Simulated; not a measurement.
# CH3F, a composed functional: a self-consistent calculation at fixed positions

Program: an electronic-structure code (development build), plane waves with its own PAW datasets. The system is an isolated atom, molecule or cluster in a periodic box.

## Input

Lengths are in Å, energies in eV and positions fractional. Keys for the starting density, mixing and convergence are left out.

```yaml
crystal:
  lattice:
    - [13.25701, 0.0, 0.0]
    - [0.0, 13.097143, 0.0]
    - [0.0, 0.0, 13.415709]
  atoms:
    - { symbol: C, position: [0.508932949, 0.476977643, 0.500022724] }
    - { symbol: H, position: [0.433993727, 0.439291158, 0.496573494] }
    - { symbol: H, position: [0.486891165, 0.560708842, 0.49188597] }
    - { symbol: F, position: [0.566006273, 0.447330397, 0.428859848] }
    - { symbol: H, position: [0.535225696, 0.470491957, 0.571140152] }
kpoints:
  mp_grid: { grid: [1, 1, 1], shift: [0.0, 0.0, 0.0] }
magnetization:
  spin_polarized: false
scf:
  occupations: { method: gaussian, width: 0.0344 }
  lower_state_search: "off"
hamiltonian:
  pseudopotentials: { kind: paw }
  xc:
    exchange: { pbe: { weight: 1.0, kappa: 0.692, mu: 0.2697 } }
    correlation: pbesol
basis:
  ecutwfc: 420
```

## Result

- Free energy: -1114.8048 eV per cell, -222.9610 eV per atom (its zero depends on the PAW datasets)
- Energy extrapolated to zero smearing: -1114.8048 eV per cell
- Valence electrons: 14
- k-points at the start of the run: 1
- Spin: not polarised

Electrons near each atom are the smooth valence density's integral over a sphere (radii in Å: C 1.06, H 0.66, F 0.96). The spheres may overlap, only waves up to 11 Å⁻¹ are summed, and the values aren't ionic charges.

| Atom | Electrons |
|---|---|
| C 1 | 5.26 |
| H 2 | 0.87 |
| H 3 | 0.84 |
| F 4 | 6.93 |
| H 5 | 0.98 |

Long-wave Fourier components of the smooth valence density, as its integral over the cell times exp(-iG·r), in electrons:

| h k l | d, Å | Re | Im |
|---|---|---|---|
| 0 0 1 | 13.416 | -12.9 | -2.72 |
| 1 0 0 | 13.257 | -13.0 | 2.80 |
| 0 1 0 | 13.097 | -13.1 | -3.01 |
| 1 0 1 | 9.430 | 13.1 | -0.04 |
| 1 0 -1 | 9.430 | 10.9 | -4.89 |
| 0 1 1 | 9.372 | 11.2 | 5.23 |
| 0 1 -1 | 9.372 | 13.0 | 0.20 |
| 1 1 0 | 9.317 | 13.1 | 0.10 |
| 1 -1 0 | 9.317 | 11.3 | -5.36 |
| 1 1 1 | 7.653 | -12.3 | -2.78 |
| 1 1 -1 | 7.653 | -11.8 | 2.46 |
| 1 -1 1 | 7.653 | -12.4 | 2.91 |
| 1 -1 -1 | 7.653 | -8.68 | 6.64 |
| 0 0 2 | 6.708 | 10.1 | 4.69 |

This state isn't known to be the ground state.
